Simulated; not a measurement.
# Si6Y10, r2SCAN: a self-consistent calculation at fixed positions

Program: an electronic-structure code (development build), plane waves with its own PAW datasets. The cell is a known structure type with other elements put in, at an estimated volume. It was generated, and needn't be a real material.

## Input

Lengths are in Å, energies in eV and positions fractional. Keys for the starting density, mixing and convergence are left out.

```yaml
crystal:
  lattice:
    - [8.50384, 0.0, 0.0]
    - [-4.25192, 7.364543, 0.0]
    - [0.0, 0.0, 6.243664]
  atoms:
    - { symbol: Si, position: [0.61, 0.0, 0.25] }
    - { symbol: Si, position: [0.61, 0.61, 0.75] }
    - { symbol: Si, position: [0.0, 0.61, 0.25] }
    - { symbol: Si, position: [0.39, 0.0, 0.75] }
    - { symbol: Si, position: [0.39, 0.39, 0.25] }
    - { symbol: Si, position: [0.0, 0.39, 0.75] }
    - { symbol: "Y", position: [0.25, 0.0, 0.25] }
    - { symbol: "Y", position: [0.25, 0.25, 0.75] }
    - { symbol: "Y", position: [0.0, 0.25, 0.25] }
    - { symbol: "Y", position: [0.75, 0.0, 0.75] }
    - { symbol: "Y", position: [0.75, 0.75, 0.25] }
    - { symbol: "Y", position: [0.0, 0.75, 0.75] }
    - { symbol: "Y", position: [0.3333, 0.6667, 0.0] }
    - { symbol: "Y", position: [0.6666, 0.3333, 0.5] }
    - { symbol: "Y", position: [0.6667, 0.3333, 0.0] }
    - { symbol: "Y", position: [0.3334, 0.6667, 0.5] }
kpoints:
  mp_grid: { grid: [3, 3, 3], shift: [0.0, 0.0, 0.0] }
magnetization:
  spin_polarized: false
scf:
  occupations: { method: fermi_dirac }
  lower_state_search: "off"
hamiltonian:
  pseudopotentials: { kind: paw }
  xc: r2scan
basis:
  ecutwfc: 500
```

## Result

- Free energy: -42444.4487 eV per cell, -2652.7780 eV per atom (its zero depends on the PAW datasets)
- Energy extrapolated to zero smearing: -42444.2835 eV per cell
- Valence electrons: 134
- k-points at the start of the run: 10
- Spin: not polarised

Electrons near each atom are the smooth valence density's integral over a sphere (radii in Å: Si 1.40, Y 1.40). The spheres may overlap, only waves up to 11 Å⁻¹ are summed, and the values aren't ionic charges.

| Atom | Electrons |
|---|---|
| Si 1 | 3.33 |
| Si 2 | 3.33 |
| Si 3 | 3.33 |
| Si 4 | 3.33 |
| Si 5 | 3.33 |
| Si 6 | 3.33 |
| Y 7 | 8.82 |
| Y 8 | 8.81 |
| Y 9 | 8.81 |
| Y 10 | 8.82 |
| Y 11 | 8.81 |
| Y 12 | 8.81 |
| Y 13 | 8.93 |
| Y 14 | 8.93 |
| Y 15 | 8.93 |
| Y 16 | 8.93 |

Long-wave Fourier components of the smooth valence density, as its integral over the cell times exp(-iG·r), in electrons:

| h k l | d, Å | Re | Im |
|---|---|---|---|
| 0 1 0 | 7.364 | -3.55 | 0.00 |
| 1 0 0 | 7.364 | -3.56 | 0.00 |
| 1 -1 0 | 7.364 | -3.56 | 0.00 |
| 1 1 0 | 4.252 | 8.57 | 0.00 |
| 1 -2 0 | 4.252 | 8.57 | 0.00 |
| 2 -1 0 | 4.252 | 8.57 | 0.00 |
| 0 2 0 | 3.682 | -20.8 | 0.00 |
| 2 0 0 | 3.682 | -20.7 | 0.00 |
| 2 -2 0 | 3.682 | -20.7 | 0.00 |
| 1 1 1 | 3.514 | -17.0 | 0.00 |
| 1 1 -1 | 3.514 | 17.1 | 0.00 |
| 1 -2 1 | 3.514 | -17.1 | 0.00 |
| 1 -2 -1 | 3.514 | 17.0 | 0.00 |
| 2 -1 1 | 3.514 | 17.0 | 0.00 |

This state isn't known to be the ground state.
